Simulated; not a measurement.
# Li2Cu4O8, PBE: a self-consistent calculation at fixed positions

Program: an electronic-structure code (development build), plane waves with its own PAW datasets. The cell is a known structure type with other elements put in, at an estimated volume. It was generated, and needn't be a real material.

## Input

Lengths are in Å, energies in eV and positions fractional. Keys for the starting density, mixing and convergence are left out.

```yaml
crystal:
  lattice:
    - [0.0, 4.10062747, 4.10062747]
    - [4.10062747, 0.0, 4.10062747]
    - [4.10062747, 4.10062747, 0.0]
  atoms:
    - { symbol: Li, position: [0.125, 0.125, 0.125] }
    - { symbol: Li, position: [0.875, 0.875, 0.875] }
    - { symbol: Cu, position: [0.5, 0.5, 0.5], spin: 1.0 }
    - { symbol: Cu, position: [0.0, 0.5, 0.5], spin: 1.0 }
    - { symbol: Cu, position: [0.5, 0.5, 0.0], spin: 1.0 }
    - { symbol: Cu, position: [0.5, 0.0, 0.5], spin: 1.0 }
    - { symbol: O, position: [0.2644, 0.2644, 0.2644] }
    - { symbol: O, position: [0.2932, 0.7356, 0.7356] }
    - { symbol: O, position: [0.2644, 0.2644, 0.7068] }
    - { symbol: O, position: [0.7356, 0.2932, 0.7356] }
    - { symbol: O, position: [0.7068, 0.2644, 0.2644] }
    - { symbol: O, position: [0.7356, 0.7356, 0.7356] }
    - { symbol: O, position: [0.2644, 0.7068, 0.2644] }
    - { symbol: O, position: [0.7356, 0.7356, 0.2932] }
kpoints:
  mp_grid: { grid: [4, 4, 4], shift: [0.0, 0.0, 0.0] }
magnetization:
  spin_polarized: true
scf:
  occupations: { method: gaussian, width: 0.1758 }
hamiltonian:
  pseudopotentials: { kind: paw }
  xc: pbe
basis:
  ecutwfc: 420
```

## Result

- Free energy: -31439.2394 eV per cell, -2245.6600 eV per atom (its zero depends on the PAW datasets)
- Energy extrapolated to zero smearing: -31439.1878 eV per cell
- Valence electrons: 130
- k-points at the start of the run: 8
- Spin: collinear
- Total spin moment of the cell: about 5.8 μB

Electrons near each atom are the smooth valence density's integral over a sphere (radii in Å: Li 1.40, Cu 1.40, O 0.95). The spheres may overlap, only waves up to 11 Å⁻¹ are summed, and the values aren't ionic charges. The spin moments are the program's own, from other spheres that don't overlap.

| Atom | Electrons | Spin moment, μB |
|---|---|---|
| Li 1 | 3.49 | 0.01 |
| Li 2 | 3.49 | 0.01 |
| Cu 3 | 19.66 | 0.66 |
| Cu 4 | 19.66 | 0.66 |
| Cu 5 | 19.66 | 0.66 |
| Cu 6 | 19.66 | 0.66 |
| O 7 | 5.61 | 0.35 |
| O 8 | 5.61 | 0.35 |
| O 9 | 5.61 | 0.35 |
| O 10 | 5.61 | 0.35 |
| O 11 | 5.61 | 0.35 |
| O 12 | 5.61 | 0.35 |
| O 13 | 5.61 | 0.35 |
| O 14 | 5.61 | 0.35 |

Long-wave Fourier components of the smooth valence density, as its integral over the cell times exp(-iG·r), in electrons:

| h k l | d, Å | Re | Im |
|---|---|---|---|
| 0 0 1 | 4.735 | -35.8 | 0.00 |
| 0 1 0 | 4.735 | -35.8 | 0.00 |
| 1 0 0 | 4.735 | -35.8 | 0.00 |
| 1 1 1 | 4.735 | 35.8 | 0.00 |
| 0 1 -1 | 2.900 | 4.84 | 0.00 |
| 1 0 -1 | 2.900 | 4.84 | 0.00 |
| 1 1 2 | 2.900 | -4.84 | 0.00 |
| 1 2 1 | 2.900 | -4.84 | 0.00 |
| 1 -1 0 | 2.900 | 4.84 | 0.00 |
| 2 1 1 | 2.900 | -4.84 | 0.00 |
| 0 1 2 | 2.473 | -27.0 | 0.00 |
| 0 2 1 | 2.473 | -27.0 | 0.00 |
| 1 0 2 | 2.473 | -27.0 | 0.00 |
| 1 1 -1 | 2.473 | 27.0 | 0.00 |

This state isn't known to be the ground state.
